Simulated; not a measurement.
# Sb2RhCl6, PBEsol: a self-consistent calculation at fixed positions

Program: an electronic-structure code (development build), plane waves with its own PAW datasets. The cell is a known structure type with other elements put in, at an estimated volume. It was generated, and needn't be a real material.

## Input

Lengths are in Å, energies in eV and positions fractional. Keys for the starting density, mixing and convergence are left out.

```yaml
crystal:
  lattice:
    - [0.0, 4.79012312, 4.79012312]
    - [4.79012312, 0.0, 4.79012312]
    - [4.79012312, 4.79012312, 0.0]
  atoms:
    - { symbol: Sb, position: [0.25, 0.25, 0.25] }
    - { symbol: Sb, position: [0.75, 0.75, 0.75] }
    - { symbol: Rh, position: [0.0, 0.0, 0.0] }
    - { symbol: Cl, position: [0.76, 0.24, 0.24] }
    - { symbol: Cl, position: [0.24, 0.76, 0.24] }
    - { symbol: Cl, position: [0.24, 0.76, 0.76] }
    - { symbol: Cl, position: [0.76, 0.24, 0.76] }
    - { symbol: Cl, position: [0.24, 0.24, 0.76] }
    - { symbol: Cl, position: [0.76, 0.76, 0.24] }
kpoints:
  mp_grid: { grid: [3, 3, 3], shift: [0.0, 0.0, 0.0] }
magnetization:
  spin_polarized: false
scf:
  occupations: { method: fermi_dirac }
  lower_state_search: "off"
hamiltonian:
  pseudopotentials: { kind: paw }
  xc: pbesol
basis:
  ecutwfc: 420
```

## Result

- Free energy: -25521.8179 eV per cell, -2835.7575 eV per atom (its zero depends on the PAW datasets)
- Energy extrapolated to zero smearing: -25521.6750 eV per cell
- Valence electrons: 89
- k-points at the start of the run: 4
- Spin: not polarised

Electrons near each atom are the smooth valence density's integral over a sphere (radii in Å: Sb 1.40, Rh 1.40, Cl 1.28). The spheres may overlap, only waves up to 11 Å⁻¹ are summed, and the values aren't ionic charges.

| Atom | Electrons |
|---|---|
| Sb 1 | 12.64 |
| Sb 2 | 12.64 |
| Rh 3 | 16.60 |
| Cl 4 | 6.16 |
| Cl 5 | 6.16 |
| Cl 6 | 6.16 |
| Cl 7 | 6.16 |
| Cl 8 | 6.16 |
| Cl 9 | 6.16 |

Long-wave Fourier components of the smooth valence density, as its integral over the cell times exp(-iG·r), in electrons:

| h k l | d, Å | Re | Im |
|---|---|---|---|
| 0 0 1 | 5.531 | 16.7 | 0.00 |
| 0 1 0 | 5.531 | 16.7 | 0.00 |
| 1 0 0 | 5.531 | 16.7 | 0.00 |
| 1 1 1 | 5.531 | 16.7 | 0.00 |
| 0 1 1 | 4.790 | 1.26 | 0.00 |
| 1 0 1 | 4.790 | 1.26 | 0.00 |
| 1 1 0 | 4.790 | 1.26 | 0.00 |
| 0 1 -1 | 3.387 | 22.7 | 0.00 |
| 1 0 -1 | 3.387 | 22.7 | 0.00 |
| 1 1 2 | 3.387 | 22.7 | 0.00 |
| 1 -1 0 | 3.387 | 22.7 | 0.00 |
| 1 2 1 | 3.387 | 22.7 | 0.00 |
| 2 1 1 | 3.387 | 22.7 | 0.00 |
| 1 1 -1 | 2.889 | 9.87 | 0.00 |

This state isn't known to be the ground state.
